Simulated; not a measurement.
# RhY, a composed functional: a self-consistent calculation at fixed positions

Program: an electronic-structure code (development build), plane waves with its own PAW datasets. The cell is a known structure type with other elements put in, at an estimated volume. It was generated, and needn't be a real material.

## Input

Lengths are in Å, energies in eV and positions fractional. Keys for the starting density, mixing and convergence are left out.

```yaml
crystal:
  lattice:
    - [0.0, 2.738205, 2.738205]
    - [2.738205, 0.0, 2.738205]
    - [2.738205, 2.738205, 0.0]
  atoms:
    - { symbol: Rh, position: [0.0, 0.0, 0.0] }
    - { symbol: "Y", position: [0.5, 0.5, 0.5] }
kpoints:
  mp_grid: { grid: [6, 6, 6], shift: [0.0, 0.0, 0.0] }
magnetization:
  spin_polarized: false
scf:
  occupations: { method: gaussian, width: 0.0236 }
  lower_state_search: "off"
hamiltonian:
  pseudopotentials: { kind: paw }
  xc: { exchange: pbe, correlation: lyp }
basis:
  ecutwfc: 420
```

## Result

- Free energy: -10248.7687 eV per cell, -5124.3844 eV per atom (its zero depends on the PAW datasets)
- Energy extrapolated to zero smearing: -10248.7687 eV per cell
- Valence electrons: 28
- k-points at the start of the run: 16
- Spin: not polarised

Electrons near each atom are the smooth valence density's integral over a sphere (radii in Å: Rh 1.40, Y 1.40). The spheres may overlap, only waves up to 11 Å⁻¹ are summed, and the values aren't ionic charges.

| Atom | Electrons |
|---|---|
| Rh 1 | 16.49 |
| Y 2 | 9.13 |

Long-wave Fourier components of the smooth valence density, as its integral over the cell times exp(-iG·r), in electrons:

| h k l | d, Å | Re | Im |
|---|---|---|---|
| 1 1 1 | 3.162 | 5.68 | 0.00 |
| 0 0 1 | 3.162 | 5.68 | 0.00 |
| 0 1 0 | 3.162 | 5.68 | 0.00 |
| 1 0 0 | 3.162 | 5.68 | 0.00 |
| 0 1 1 | 2.738 | 14.7 | 0.00 |
| 1 0 1 | 2.738 | 14.7 | 0.00 |
| 1 1 0 | 2.738 | 14.7 | 0.00 |
| 0 1 -1 | 1.936 | 9.01 | 0.00 |
| 1 0 -1 | 1.936 | 9.01 | 0.00 |
| 1 1 2 | 1.936 | 9.01 | 0.00 |
| 1 2 1 | 1.936 | 9.01 | 0.00 |
| 1 -1 0 | 1.936 | 9.01 | 0.00 |
| 2 1 1 | 1.936 | 9.01 | 0.00 |
| 2 2 1 | 1.651 | 2.94 | 0.00 |

This state isn't known to be the ground state.
